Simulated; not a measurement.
# AuCl4K2, PBE: a self-consistent calculation at fixed positions

Program: an electronic-structure code (development build), plane waves with its own PAW datasets. The cell is a known structure type with other elements put in, then strained and with its atoms displaced. It was generated, and needn't be a real material.

## Input

Lengths are in Å, energies in eV and positions fractional. Keys for the starting density, mixing and convergence are left out.

```yaml
crystal:
  lattice:
    - [6.829053, -0.002893, 0.005388]
    - [-0.002893, 6.838194, -0.00887]
    - [0.003134, -0.005159, 3.97558]
  atoms:
    - { symbol: Au, position: [0.005123, 0.998753, 0.005628] }
    - { symbol: Cl, position: [0.222049, 0.222767, 0.001934] }
    - { symbol: Cl, position: [0.763596, 0.231378, 0.005211] }
    - { symbol: Cl, position: [0.762826, 0.775296, 0.984238] }
    - { symbol: Cl, position: [0.234451, 0.760975, 0.004434] }
    - { symbol: K, position: [0.494717, 0.00137, 0.504721] }
    - { symbol: K, position: [0.994504, 0.494001, 0.490986] }
kpoints:
  mp_grid: { grid: [3, 3, 5], shift: [0.0, 0.0, 0.0] }
magnetization:
  spin_polarized: false
scf:
  occupations: { method: cold, width: 0.0249 }
  lower_state_search: "off"
hamiltonian:
  pseudopotentials: { kind: paw }
  xc: pbe
basis:
  ecutwfc: 420
```

## Result

- Free energy: -20550.2112 eV per cell, -2935.7445 eV per atom (its zero depends on the PAW datasets)
- Energy extrapolated to zero smearing: -20550.2109 eV per cell
- Valence electrons: 65
- k-points at the start of the run: 23
- Spin: not polarised

Electrons near each atom are the smooth valence density's integral over a sphere (radii in Å: Au 1.40, Cl 1.28, K 1.40). The spheres may overlap, only waves up to 11 Å⁻¹ are summed, and the values aren't ionic charges.

| Atom | Electrons |
|---|---|
| Au 1 | 18.36 |
| Cl 2 | 6.47 |
| Cl 3 | 6.33 |
| Cl 4 | 6.35 |
| Cl 5 | 6.34 |
| K 6 | 7.85 |
| K 7 | 7.84 |

Long-wave Fourier components of the smooth valence density, as its integral over the cell times exp(-iG·r), in electrons:

| h k l | d, Å | Re | Im |
|---|---|---|---|
| 0 1 0 | 6.838 | 20.2 | -0.17 |
| 1 0 0 | 6.829 | 19.7 | -0.43 |
| 1 -1 0 | 4.834 | 1.84 | -0.24 |
| 1 1 0 | 4.830 | 2.21 | -1.27 |
| 0 0 1 | 3.976 | 20.8 | -0.55 |
| 0 1 -1 | 3.441 | 15.5 | 0.30 |
| 1 0 1 | 3.438 | 14.3 | -1.32 |
| 1 0 -1 | 3.433 | 15.1 | 0.56 |
| 0 1 1 | 3.433 | 14.5 | 0.43 |
| 0 2 0 | 3.419 | 8.09 | 0.04 |
| 2 0 0 | 3.414 | 7.90 | -0.94 |
| 1 -1 1 | 3.075 | 22.2 | 0.39 |
| 1 1 -1 | 3.071 | 22.6 | 0.85 |
| 1 1 1 | 3.068 | 22.3 | -0.77 |

This state isn't known to be the ground state.
